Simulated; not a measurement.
# F3AuCo, a composed functional: a self-consistent calculation at fixed positions

Program: an electronic-structure code (development build), plane waves with its own PAW datasets. The cell is a known structure type with other elements put in, at an estimated volume. It was generated, and needn't be a real material.

## Input

Lengths are in Å, energies in eV and positions fractional. Keys for the starting density, mixing and convergence are left out.

```yaml
crystal:
  lattice:
    - [3.78793694, 0.0, 0.0]
    - [0.0, 3.78793694, 0.0]
    - [0.0, 0.0, 3.78793694]
  atoms:
    - { symbol: F, position: [0.5, 0.0, 0.0] }
    - { symbol: F, position: [0.0, 0.5, 0.0] }
    - { symbol: F, position: [0.0, 0.0, 0.5] }
    - { symbol: Au, position: [0.5, 0.5, 0.5] }
    - { symbol: Co, position: [0.0, 0.0, 0.0] }
kpoints:
  mp_grid: { grid: [5, 5, 5], shift: [0.0, 0.0, 0.0] }
magnetization:
  spin_polarized: false
scf:
  occupations: { method: fermi_dirac }
  lower_state_search: "off"
hamiltonian:
  pseudopotentials: { kind: paw }
  xc: { exchange: rpbe, correlation: lda }
basis:
  ecutwfc: 420
```

## Result

- Free energy: -20871.5249 eV per cell, -4174.3050 eV per atom (its zero depends on the PAW datasets)
- Energy extrapolated to zero smearing: -20871.4939 eV per cell
- Valence electrons: 57
- k-points at the start of the run: 10
- Spin: not polarised

Electrons near each atom are the smooth valence density's integral over a sphere (radii in Å: F 0.96, Au 1.40, Co 1.39). The spheres may overlap, only waves up to 11 Å⁻¹ are summed, and the values aren't ionic charges.

| Atom | Electrons |
|---|---|
| F 1 | 6.77 |
| F 2 | 6.77 |
| F 3 | 6.77 |
| Au 4 | 17.61 |
| Co 5 | 17.64 |

Long-wave Fourier components of the smooth valence density, as its integral over the cell times exp(-iG·r), in electrons:

| h k l | d, Å | Re | Im |
|---|---|---|---|
| 0 0 1 | 3.788 | 5.83 | 0.00 |
| 0 1 0 | 3.788 | 5.83 | 0.00 |
| 1 0 0 | 3.788 | 5.83 | 0.00 |
| 0 1 1 | 2.679 | 17.3 | 0.00 |
| 0 1 -1 | 2.679 | 17.3 | 0.00 |
| 1 0 1 | 2.679 | 17.3 | 0.00 |
| 1 0 -1 | 2.679 | 17.3 | 0.00 |
| 1 1 0 | 2.679 | 17.3 | 0.00 |
| 1 -1 0 | 2.679 | 17.3 | 0.00 |
| 1 1 1 | 2.187 | -11.1 | 0.00 |
| 1 1 -1 | 2.187 | -11.1 | 0.00 |
| 1 -1 1 | 2.187 | -11.1 | 0.00 |
| 1 -1 -1 | 2.187 | -11.1 | 0.00 |
| 0 0 2 | 1.894 | 27.1 | 0.00 |

This state isn't known to be the ground state.
